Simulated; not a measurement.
# NiCl2, HSE06: a self-consistent calculation at fixed positions

Program: an electronic-structure code (development build), plane waves with its own PAW datasets. The cell is strained, with displaced atoms. It was generated, and needn't be a real material.

## Input

Lengths are in Å, energies in eV and positions fractional. Keys for the starting density, mixing and convergence are left out.

```yaml
crystal:
  lattice:
    - [3.363357, -0.041737, -0.024906]
    - [-1.717824, 2.977659, 0.022915]
    - [-0.017378, -1.951074, 5.561706]
  atoms:
    - { symbol: Ni, position: [0.041815, 0.073557, 0.020343], spin: 2.0 }
    - { symbol: Cl, position: [0.248557, 0.592686, 0.759565] }
    - { symbol: Cl, position: [0.826767, 0.54311, 0.263019] }
kpoints:
  mp_grid: { grid: [6, 6, 3], shift: [0, 0, 0] }
magnetization:
  spin_polarized: true
scf:
  occupations: { method: fermi_dirac }
hamiltonian:
  pseudopotentials: { kind: paw }
  xc: hse06
basis:
  ecutwfc: 420
```

## Result

- Free energy: -8001.2907 eV per cell, -2667.0969 eV per atom (its zero depends on the PAW datasets)
- Energy extrapolated to zero smearing: -8001.2907 eV per cell
- Valence electrons: 32
- k-points at the start of the run: 56
- Spin: collinear
- Total spin moment of the cell: about 2.0 μB

Electrons near each atom are the smooth valence density's integral over a sphere (radii in Å: Ni 1.38, Cl 1.28). The spheres may overlap, only waves up to 11 Å⁻¹ are summed, and the values aren't ionic charges. The spin moments are the program's own, from other spheres that don't overlap.

| Atom | Electrons | Spin moment, μB |
|---|---|---|
| Ni 1 | 17.30 | 1.66 |
| Cl 2 | 6.29 | 0.14 |
| Cl 3 | 6.32 | 0.13 |

Long-wave Fourier components of the smooth valence density, as its integral over the cell times exp(-iG·r), in electrons:

| h k l | d, Å | Re | Im |
|---|---|---|---|
| 0 0 1 | 5.568 | 16.0 | -2.04 |
| 1 -1 0 | 2.917 | 10.4 | 2.12 |
| 0 1 -1 | 2.907 | 13.5 | -4.73 |
| 1 0 0 | 2.845 | 14.2 | -3.77 |
| 0 1 0 | 2.793 | 5.97 | -3.22 |
| 0 0 2 | 2.784 | 6.37 | -2.41 |
| 1 -1 1 | 2.771 | 7.21 | 0.24 |
| 1 0 -1 | 2.741 | 6.91 | -0.75 |
| 1 -1 -1 | 2.430 | 15.6 | 5.00 |
| 0 1 -2 | 2.405 | 16.1 | -3.74 |
| 1 0 1 | 2.368 | 15.1 | -5.84 |
| 0 1 1 | 2.221 | 8.83 | -5.99 |
| 1 0 -2 | 2.197 | 10.3 | 0.01 |
| 1 -1 2 | 2.195 | 12.7 | -0.56 |

This state isn't known to be the ground state.
